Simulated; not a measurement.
# LuAs3, a composed functional: a self-consistent calculation at fixed positions

Program: an electronic-structure code (development build), plane waves with its own PAW datasets. The cell is a known structure type with other elements put in, at an estimated volume, with no exact symmetry. It was generated, and needn't be a real material.

## Input

Lengths are in Å, energies in eV and positions fractional. Keys for the starting density, mixing and convergence are left out.

```yaml
crystal:
  lattice:
    - [4.43813526, 0.00990316, -0.01394895]
    - [0.00990316, 4.41307002, -0.00601383]
    - [-0.01394895, -0.00601383, 4.42867915]
  atoms:
    - { symbol: Lu, position: [0.008441, 0.980366, 0.97241] }
    - { symbol: As, position: [0.00429, 0.491711, 0.497137] }
    - { symbol: As, position: [0.516651, 0.036732, 0.522508] }
    - { symbol: As, position: [0.502517, 0.50743, 0.98033] }
kpoints:
  mp_grid: { grid: [4, 4, 4], shift: [0.5, 0.5, 0.0] }
magnetization:
  spin_polarized: false
scf:
  occupations: { method: fermi_dirac }
  lower_state_search: "off"
hamiltonian:
  pseudopotentials: { kind: paw }
  xc: { exchange: { rpbe: 0.43, b88: 0.57 }, correlation: pbe }
basis:
  ecutwfc: 420
```

## Result

- Free energy: -29352.9905 eV per cell, -7338.2476 eV per atom (its zero depends on the PAW datasets)
- Energy extrapolated to zero smearing: -29352.9600 eV per cell
- Valence electrons: 70
- k-points at the start of the run: 32
- Spin: not polarised

Electrons near each atom are the smooth valence density's integral over a sphere (radii in Å: Lu 1.40, As 1.40). The spheres may overlap, only waves up to 11 Å⁻¹ are summed, and the values aren't ionic charges.

| Atom | Electrons |
|---|---|
| Lu 1 | 22.78 |
| As 2 | 13.88 |
| As 3 | 13.86 |
| As 4 | 13.89 |

Long-wave Fourier components of the smooth valence density, as its integral over the cell times exp(-iG·r), in electrons:

| h k l | d, Å | Re | Im |
|---|---|---|---|
| 1 0 0 | 4.438 | 8.25 | 0.06 |
| 0 0 1 | 4.429 | 7.96 | 6.56 |
| 0 1 0 | 4.413 | 7.75 | -0.31 |
| 1 0 -1 | 3.145 | 6.85 | -1.70 |
| 1 1 0 | 3.136 | 7.70 | 3.74 |
| 0 1 -1 | 3.130 | 7.35 | 2.10 |
| 1 0 1 | 3.125 | 6.79 | -1.37 |
| 1 -1 0 | 3.122 | 7.00 | -3.24 |
| 0 1 1 | 3.122 | 7.10 | 8.84 |
| 1 1 -1 | 2.567 | 41.9 | -4.90 |
| 1 -1 -1 | 2.555 | 40.8 | -4.65 |
| 1 1 1 | 2.552 | 40.6 | 0.59 |
| 1 -1 1 | 2.549 | 41.9 | 0.63 |
| 2 0 0 | 2.219 | 37.2 | -3.77 |

This state isn't known to be the ground state.
